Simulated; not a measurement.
# GeMn3N, LDA: a self-consistent calculation at fixed positions

Program: an electronic-structure code (development build), plane waves with its own PAW datasets. The cell is disordered. It was generated, and needn't be a real material.

## Input

Lengths are in Å, energies in eV and positions fractional. Keys for the starting density, mixing and convergence are left out.

```yaml
crystal:
  lattice:
    - [4.088392, 0.837055, 0.38346]
    - [0.605297, 4.201453, 0.933296]
    - [0.806806, 0.456565, 3.912566]
  atoms:
    - { symbol: Ge, position: [0.992257, 0.536393, 0.388915] }
    - { symbol: Mn, position: [0.381926, 0.60999, 0.668935] }
    - { symbol: Mn, position: [0.007489, 0.203552, 0.01099] }
    - { symbol: Mn, position: [0.64649, 0.881387, 0.93965] }
    - { symbol: "N", position: [0.40178, 0.122738, 0.428798] }
kpoints:
  mp_grid: { grid: [5, 5, 5], shift: [0.0, 0.5, 0.5] }
magnetization:
  spin_polarized: false
scf:
  occupations: { method: gaussian, width: 0.0132 }
  lower_state_search: "off"
hamiltonian:
  pseudopotentials: { kind: paw }
  xc: lda
basis:
  ecutwfc: 420
```

## Result

- Free energy: -16109.0347 eV per cell, -3221.8069 eV per atom (its zero depends on the PAW datasets)
- Energy extrapolated to zero smearing: -16109.0343 eV per cell
- Valence electrons: 64
- k-points at the start of the run: 63
- Spin: not polarised

Electrons near each atom are the smooth valence density's integral over a sphere (radii in Å: Ge 1.40, Mn 1.40, N 1.02). The spheres may overlap, only waves up to 11 Å⁻¹ are summed, and the values aren't ionic charges.

| Atom | Electrons |
|---|---|
| Ge 1 | 13.56 |
| Mn 2 | 14.68 |
| Mn 3 | 14.59 |
| Mn 4 | 14.57 |
| N 5 | 4.61 |

Long-wave Fourier components of the smooth valence density, as its integral over the cell times exp(-iG·r), in electrons:

| h k l | d, Å | Re | Im |
|---|---|---|---|
| 0 1 0 | 3.924 | -4.98 | 4.07 |
| 1 0 0 | 3.838 | 3.70 | -0.81 |
| 0 0 1 | 3.686 | 5.12 | 5.12 |
| 1 1 0 | 3.214 | -10.5 | -5.79 |
| 0 1 1 | 3.140 | 10.6 | -5.74 |
| 1 1 1 | 3.111 | -2.41 | 2.27 |
| 1 0 1 | 2.995 | 5.82 | -2.70 |
| 1 -1 0 | 2.434 | -3.62 | 21.2 |
| 1 0 -1 | 2.415 | 0.37 | 22.9 |
| 0 1 -1 | 2.386 | 23.6 | -6.15 |
| 1 2 1 | 2.108 | -18.0 | -20.9 |
| 1 -1 -1 | 2.061 | 19.9 | 8.34 |
| 1 1 -1 | 2.052 | -1.18 | -17.0 |
| 2 1 1 | 2.037 | 18.9 | -12.1 |

This state isn't known to be the ground state.
